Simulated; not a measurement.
# Pb3As, a composed functional: a self-consistent calculation at fixed positions

Program: an electronic-structure code (development build), plane waves with its own PAW datasets. The cell is a known structure type with other elements put in, then strained and with its atoms displaced. It was generated, and needn't be a real material.

## Input

Lengths are in Å, energies in eV and positions fractional. Keys for the starting density, mixing and convergence are left out.

```yaml
crystal:
  lattice:
    - [4.721705, -0.025996, 0.063093]
    - [-0.025996, 4.664899, 0.032689]
    - [0.063093, 0.032689, 4.749392]
  atoms:
    - { symbol: Pb, position: [0.003637, 0.50114, 0.50908] }
    - { symbol: Pb, position: [0.503117, 0.997711, 0.509497] }
    - { symbol: Pb, position: [0.489275, 0.481594, 0.017621] }
    - { symbol: As, position: [0.006326, 0.018842, 0.987494] }
kpoints:
  mp_grid: { grid: [4, 4, 4], shift: [0.0, 0.5, 0.5] }
magnetization:
  spin_polarized: false
scf:
  occupations: { method: fermi_dirac, width: 0.0253 }
  lower_state_search: "off"
hamiltonian:
  pseudopotentials: { kind: paw }
  xc: { exchange: r2scan, correlation: pbe }
basis:
  ecutwfc: 500
```

## Result

- Free energy: -40620.5674 eV per cell, -10155.1419 eV per atom (its zero depends on the PAW datasets)
- Energy extrapolated to zero smearing: -40620.5644 eV per cell
- Valence electrons: 57
- k-points at the start of the run: 32
- Spin: not polarised

Electrons near each atom are the smooth valence density's integral over a sphere (radii in Å: Pb 1.40, As 1.40). The spheres may overlap, only waves up to 11 Å⁻¹ are summed, and the values aren't ionic charges.

| Atom | Electrons |
|---|---|
| Pb 1 | 11.97 |
| Pb 2 | 11.98 |
| Pb 3 | 11.98 |
| As 4 | 13.88 |

Long-wave Fourier components of the smooth valence density, as its integral over the cell times exp(-iG·r), in electrons:

| h k l | d, Å | Re | Im |
|---|---|---|---|
| 0 0 1 | 4.748 | 1.98 | 1.05 |
| 1 0 0 | 4.720 | 2.08 | -1.24 |
| 0 1 0 | 4.664 | 2.04 | -2.45 |
| 1 0 1 | 3.393 | 2.52 | 0.79 |
| 0 1 1 | 3.351 | 2.48 | -0.63 |
| 1 -1 0 | 3.337 | 2.50 | 0.86 |
| 0 1 -1 | 3.304 | 2.53 | -4.13 |
| 1 0 -1 | 3.304 | 2.60 | -2.67 |
| 1 1 0 | 3.299 | 2.29 | 0.09 |
| 1 1 1 | 2.746 | 29.7 | -1.29 |
| 1 -1 1 | 2.741 | 29.4 | -0.71 |
| 1 -1 -1 | 2.719 | 29.4 | 0.86 |
| 1 1 -1 | 2.674 | 28.4 | 0.24 |
| 0 0 2 | 2.374 | 24.9 | -1.22 |

This state isn't known to be the ground state.
